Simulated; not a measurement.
# Cl8Tl2PdHg2, r2SCAN: a self-consistent calculation at fixed positions

Program: an electronic-structure code (development build), plane waves with its own PAW datasets. The cell is strained, with displaced atoms. It was generated, and needn't be a real material.

## Input

Lengths are in Å, energies in eV and positions fractional. Keys for the starting density, mixing and convergence are left out.

```yaml
crystal:
  lattice:
    - [5.854854, 3.472867, -0.00674]
    - [5.849291, -3.463477, -0.000855]
    - [3.330871, 0.010717, -9.487698]
  atoms:
    - { symbol: Cl, position: [0.922205, 0.904715, 0.708813] }
    - { symbol: Cl, position: [0.076667, 0.092181, 0.304313] }
    - { symbol: Tl, position: [0.403214, 0.391078, 0.83925] }
    - { symbol: Tl, position: [0.605395, 0.602128, 0.160886] }
    - { symbol: Pd, position: [0.001993, 0.989432, 0.998222] }
    - { symbol: Cl, position: [0.338958, 0.367339, 0.499538] }
    - { symbol: Cl, position: [0.659229, 0.657607, 0.505911] }
    - { symbol: Hg, position: [0.129719, 0.140543, 0.597551] }
    - { symbol: Hg, position: [0.856096, 0.898703, 0.411003] }
    - { symbol: Cl, position: [0.918043, 0.366263, 0.859949] }
    - { symbol: Cl, position: [0.610834, 0.091514, 0.148756] }
    - { symbol: Cl, position: [0.110031, 0.621464, 0.132072] }
    - { symbol: Cl, position: [0.374007, 0.895192, 0.866663] }
kpoints:
  mp_grid: { grid: [3, 3, 2], shift: [0.5, 0.0, 0.5] }
magnetization:
  spin_polarized: false
scf:
  occupations: { method: fermi_dirac, width: 0.0539 }
  lower_state_search: "off"
hamiltonian:
  pseudopotentials: { kind: paw }
  xc: r2scan
basis:
  ecutwfc: 500
```

## Result

- Free energy: -66238.1684 eV per cell, -5095.2437 eV per atom (its zero depends on the PAW datasets)
- Energy extrapolated to zero smearing: -66238.1684 eV per cell
- Valence electrons: 140
- k-points at the start of the run: 9
- Spin: not polarised

Electrons near each atom are the smooth valence density's integral over a sphere (radii in Å: Cl 1.28, Tl 1.40, Pd 1.40, Hg 1.40). The spheres may overlap, only waves up to 11 Å⁻¹ are summed, and the values aren't ionic charges.

| Atom | Electrons |
|---|---|
| Cl 1 | 6.15 |
| Cl 2 | 6.21 |
| Tl 3 | 11.08 |
| Tl 4 | 11.08 |
| Pd 5 | 17.16 |
| Cl 6 | 6.16 |
| Cl 7 | 6.16 |
| Hg 8 | 18.40 |
| Hg 9 | 18.49 |
| Cl 10 | 6.18 |
| Cl 11 | 6.15 |
| Cl 12 | 6.20 |
| Cl 13 | 6.19 |

Long-wave Fourier components of the smooth valence density, as its integral over the cell times exp(-iG·r), in electrons:

| h k l | d, Å | Re | Im |
|---|---|---|---|
| 0 0 1 | 9.486 | -1.63 | 1.22 |
| 1 0 0 | 5.876 | 26.4 | 0.02 |
| 0 1 0 | 5.871 | 27.9 | -1.63 |
| 1 1 1 | 5.657 | 29.2 | -0.95 |
| 1 1 0 | 5.520 | 16.7 | 1.21 |
| 1 0 1 | 5.448 | 12.6 | 0.02 |
| 0 1 1 | 5.436 | 9.78 | 2.03 |
| 0 0 2 | 4.743 | 17.1 | 0.13 |
| 0 1 -1 | 4.642 | -25.6 | 3.96 |
| 1 0 -1 | 4.639 | -26.4 | -4.03 |
| 1 1 2 | 4.389 | -15.4 | 5.34 |
| 1 1 -1 | 4.203 | 8.78 | 0.94 |
| 1 0 2 | 4.061 | 8.20 | 0.14 |
| 0 1 2 | 4.052 | 10.9 | 5.38 |

This state isn't known to be the ground state.
